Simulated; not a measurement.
# P12Ga4, BLYP: a self-consistent calculation at fixed positions

Program: an electronic-structure code (development build), plane waves with its own PAW datasets. The cell is disordered. It was generated, and needn't be a real material.

## Input

Lengths are in Å, energies in eV and positions fractional. Keys for the starting density, mixing and convergence are left out.

```yaml
crystal:
  lattice:
    - [7.045117, 0.410173, 1.721848]
    - [-0.656457, 7.197461, -0.801324]
    - [-0.049575, 0.398487, 6.424581]
  atoms:
    - { symbol: P, position: [0.161641, 0.947682, 0.977573] }
    - { symbol: P, position: [0.797195, 0.415267, 0.707872] }
    - { symbol: P, position: [0.300004, 0.635187, 0.771508] }
    - { symbol: P, position: [0.498928, 0.138409, 0.916658] }
    - { symbol: P, position: [0.60007, 0.782792, 0.916458] }
    - { symbol: P, position: [0.927393, 0.651994, 0.97699] }
    - { symbol: P, position: [0.762017, 0.641732, 0.398483] }
    - { symbol: P, position: [0.718607, 0.346503, 0.132826] }
    - { symbol: P, position: [0.242164, 0.093582, 0.341527] }
    - { symbol: P, position: [0.877377, 0.008722, 0.327709] }
    - { symbol: P, position: [0.024097, 0.37758, 0.311161] }
    - { symbol: P, position: [0.15316, 0.302282, 0.88764] }
    - { symbol: Ga, position: [0.885086, 0.052178, 0.765169] }
    - { symbol: Ga, position: [0.382145, 0.580963, 0.258441] }
    - { symbol: Ga, position: [0.477538, 0.321248, 0.545561] }
    - { symbol: Ga, position: [0.497998, 0.918997, 0.523817] }
kpoints:
  mp_grid: { grid: [3, 3, 3], shift: [0.5, 0.5, 0.0] }
magnetization:
  spin_polarized: false
scf:
  occupations: { method: fermi_dirac }
  lower_state_search: "off"
hamiltonian:
  pseudopotentials: { kind: paw }
  xc: blyp
basis:
  ecutwfc: 420
```

## Result

- Free energy: -24277.7467 eV per cell, -1517.3592 eV per atom (its zero depends on the PAW datasets)
- Energy extrapolated to zero smearing: -24277.5941 eV per cell
- Valence electrons: 112
- k-points at the start of the run: 14
- Spin: not polarised

Electrons near each atom are the smooth valence density's integral over a sphere (radii in Å: P 1.39, Ga 1.40). The spheres may overlap, only waves up to 11 Å⁻¹ are summed, and the values aren't ionic charges.

| Atom | Electrons |
|---|---|
| P 1 | 4.20 |
| P 2 | 4.16 |
| P 3 | 4.17 |
| P 4 | 4.14 |
| P 5 | 4.12 |
| P 6 | 4.14 |
| P 7 | 4.16 |
| P 8 | 4.18 |
| P 9 | 4.11 |
| P 10 | 4.11 |
| P 11 | 4.14 |
| P 12 | 4.14 |
| Ga 13 | 11.74 |
| Ga 14 | 11.68 |
| Ga 15 | 11.81 |
| Ga 16 | 11.77 |

Long-wave Fourier components of the smooth valence density, as its integral over the cell times exp(-iG·r), in electrons:

| h k l | d, Å | Re | Im |
|---|---|---|---|
| 0 1 0 | 7.255 | 3.20 | -5.89 |
| 1 0 0 | 7.057 | -16.2 | 1.63 |
| 0 0 1 | 6.257 | -11.3 | 4.65 |
| 1 0 1 | 5.331 | 10.3 | 5.34 |
| 1 -1 0 | 5.184 | 5.12 | 11.1 |
| 1 1 0 | 4.941 | 8.67 | 2.82 |
| 0 1 -1 | 4.824 | -8.69 | -11.2 |
| 0 1 1 | 4.657 | 4.92 | 19.8 |
| 1 -1 1 | 4.439 | 1.07 | -1.44 |
| 1 0 -1 | 4.223 | 29.1 | -5.36 |
| 1 1 1 | 4.166 | -0.44 | -3.15 |
| 1 -1 -1 | 3.657 | 0.55 | 2.43 |
| 1 1 -1 | 3.642 | 9.75 | -1.91 |
| 0 2 0 | 3.627 | 11.5 | 0.49 |

This state isn't known to be the ground state.
